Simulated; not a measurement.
# Co8Li4, r2SCAN: a self-consistent calculation at fixed positions

Program: an electronic-structure code (development build), plane waves with its own PAW datasets. The cell is a known structure type with other elements put in, at an estimated volume. It was generated, and needn't be a real material.

## Input

Lengths are in Å, energies in eV and positions fractional. Keys for the starting density, mixing and convergence are left out.

```yaml
crystal:
  lattice:
    - [2.594723, 4.494192, 0.0]
    - [-2.594723, 4.494192, 0.0]
    - [0.0, 0.0, 8.385963]
  atoms:
    - { symbol: Co, position: [0.8326, 0.8326, 0.25] }
    - { symbol: Co, position: [0.1674, 0.6652, 0.75] }
    - { symbol: Co, position: [0.3348, 0.8326, 0.25] }
    - { symbol: Co, position: [0.1674, 0.1674, 0.75] }
    - { symbol: Co, position: [0.8326, 0.3348, 0.25] }
    - { symbol: Co, position: [0.6652, 0.1674, 0.75] }
    - { symbol: Li, position: [0.3333, 0.3334, 0.06016] }
    - { symbol: Li, position: [0.6666, 0.6667, 0.56016] }
    - { symbol: Li, position: [0.3333, 0.3334, 0.43984] }
    - { symbol: Li, position: [0.6667, 0.6667, 0.93984] }
    - { symbol: Co, position: [0.0, 0.0, 0.0] }
    - { symbol: Co, position: [0.0, 0.0, 0.5] }
kpoints:
  mp_grid: { grid: [4, 4, 2], shift: [0.0, 0.0, 0.0] }
magnetization:
  spin_polarized: false
scf:
  occupations: { method: fermi_dirac, width: 0.071 }
  lower_state_search: "off"
hamiltonian:
  pseudopotentials: { kind: paw }
  xc: r2scan
basis:
  ecutwfc: 500
```

## Result

- Free energy: -41861.2522 eV per cell, -3488.4377 eV per atom (its zero depends on the PAW datasets)
- Energy extrapolated to zero smearing: -41861.0203 eV per cell
- Valence electrons: 148
- k-points at the start of the run: 14
- Spin: not polarised

Electrons near each atom are the smooth valence density's integral over a sphere (radii in Å: Co 1.39, Li 1.40). The spheres may overlap, only waves up to 11 Å⁻¹ are summed, and the values aren't ionic charges.

| Atom | Electrons |
|---|---|
| Co 1 | 16.33 |
| Co 2 | 16.33 |
| Co 3 | 16.33 |
| Co 4 | 16.33 |
| Co 5 | 16.33 |
| Co 6 | 16.33 |
| Li 7 | 2.53 |
| Li 8 | 2.53 |
| Li 9 | 2.53 |
| Li 10 | 2.53 |
| Co 11 | 16.37 |
| Co 12 | 16.37 |

Long-wave Fourier components of the smooth valence density, as its integral over the cell times exp(-iG·r), in electrons:

| h k l | d, Å | Re | Im |
|---|---|---|---|
| 0 1 0 | 4.494 | 39.1 | 0.00 |
| 1 0 0 | 4.494 | 39.1 | 0.00 |
| 1 1 0 | 4.494 | 39.1 | 0.00 |
| 0 0 2 | 4.193 | -51.2 | 0.00 |
| 0 1 1 | 3.961 | 22.0 | 0.00 |
| 0 1 -1 | 3.961 | -22.0 | 0.00 |
| 1 0 1 | 3.961 | 22.0 | 0.00 |
| 1 0 -1 | 3.961 | -22.0 | 0.00 |
| 1 1 1 | 3.961 | -22.0 | 0.00 |
| 1 1 -1 | 3.961 | 22.0 | 0.00 |
| 0 1 2 | 3.066 | 10.4 | 0.00 |
| 0 1 -2 | 3.066 | 10.4 | 0.00 |
| 1 0 2 | 3.066 | 10.4 | 0.00 |
| 1 0 -2 | 3.066 | 10.4 | 0.00 |

This state isn't known to be the ground state.
